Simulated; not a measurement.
# Bi2O2Cl2, r2SCAN: a self-consistent calculation at fixed positions

Program: an electronic-structure code (development build), plane waves with its own PAW datasets. The cell is a slab in vacuum. It was generated, and needn't be a real material.

## Input

Lengths are in Å, energies in eV and positions fractional. Keys for the starting density, mixing and convergence are left out.

```yaml
crystal:
  lattice:
    - [3.770751, 0.0, 0.0]
    - [-0.126022, 7.320014, 0.0]
    - [0.0, 0.0, 18.98103589]
  atoms:
    - { symbol: Bi, position: [0.250068, 0.167832, 0.55218461] }
    - { symbol: Bi, position: [0.734552, 0.819048, 0.44781539] }
    - { symbol: O, position: [0.724014, 0.995042, 0.54337047] }
    - { symbol: O, position: [0.262059, 0.994396, 0.4527761] }
    - { symbol: Cl, position: [0.18909, 0.625307, 0.55138053] }
    - { symbol: Cl, position: [0.753957, 0.312178, 0.45689466] }
kpoints:
  mp_grid: { grid: [5, 3, 1], shift: [0.5, 0.0, 0.0] }
magnetization:
  spin_polarized: false
scf:
  occupations: { method: fermi_dirac, width: 0.0135 }
  lower_state_search: "off"
hamiltonian:
  pseudopotentials: { kind: paw }
  xc: r2scan
efield:
  axis: 3
  dipole_correction: true
basis:
  ecutwfc: 500
```

## Result

- Free energy: -28126.7172 eV per cell, -4687.7862 eV per atom (its zero depends on the PAW datasets)
- Energy extrapolated to zero smearing: -28126.7172 eV per cell
- Valence electrons: 56
- k-points at the start of the run: 8
- Spin: not polarised

Electrons near each atom are the smooth valence density's integral over a sphere (radii in Å: Bi 1.40, O 0.95, Cl 1.28). The spheres may overlap, only waves up to 11 Å⁻¹ are summed, and the values aren't ionic charges.

| Atom | Electrons |
|---|---|
| Bi 1 | 12.58 |
| Bi 2 | 12.57 |
| O 3 | 5.65 |
| O 4 | 5.63 |
| Cl 5 | 6.15 |
| Cl 6 | 6.20 |

Long-wave Fourier components of the smooth valence density, as the integral over the cell of the density times exp(-iG·r), in electrons:

| h k l | d, Å | Re | Im |
|---|---|---|---|
| 0 0 1 | 18.981 | -52.5 | 0.22 |
| 0 0 2 | 9.491 | 42.7 | -0.35 |
| 0 1 0 | 7.320 | 16.5 | -0.46 |
| 0 1 1 | 6.830 | -11.5 | -0.11 |
| 0 1 -1 | 6.830 | -19.7 | 1.13 |
| 0 0 3 | 6.327 | -29.0 | 0.35 |
| 0 1 2 | 5.796 | 5.52 | 0.44 |
| 0 1 -2 | 5.796 | 20.4 | -1.72 |
| 0 1 3 | 4.787 | 0.29 | -0.46 |
| 0 1 -3 | 4.787 | -18.6 | 2.06 |
| 0 0 4 | 4.745 | 14.2 | -0.22 |
| 0 1 4 | 3.982 | -5.14 | 0.23 |
| 0 1 -4 | 3.982 | 14.7 | -2.06 |
| 0 0 5 | 3.796 | -0.80 | 0.04 |

This state isn't known to be the ground state.
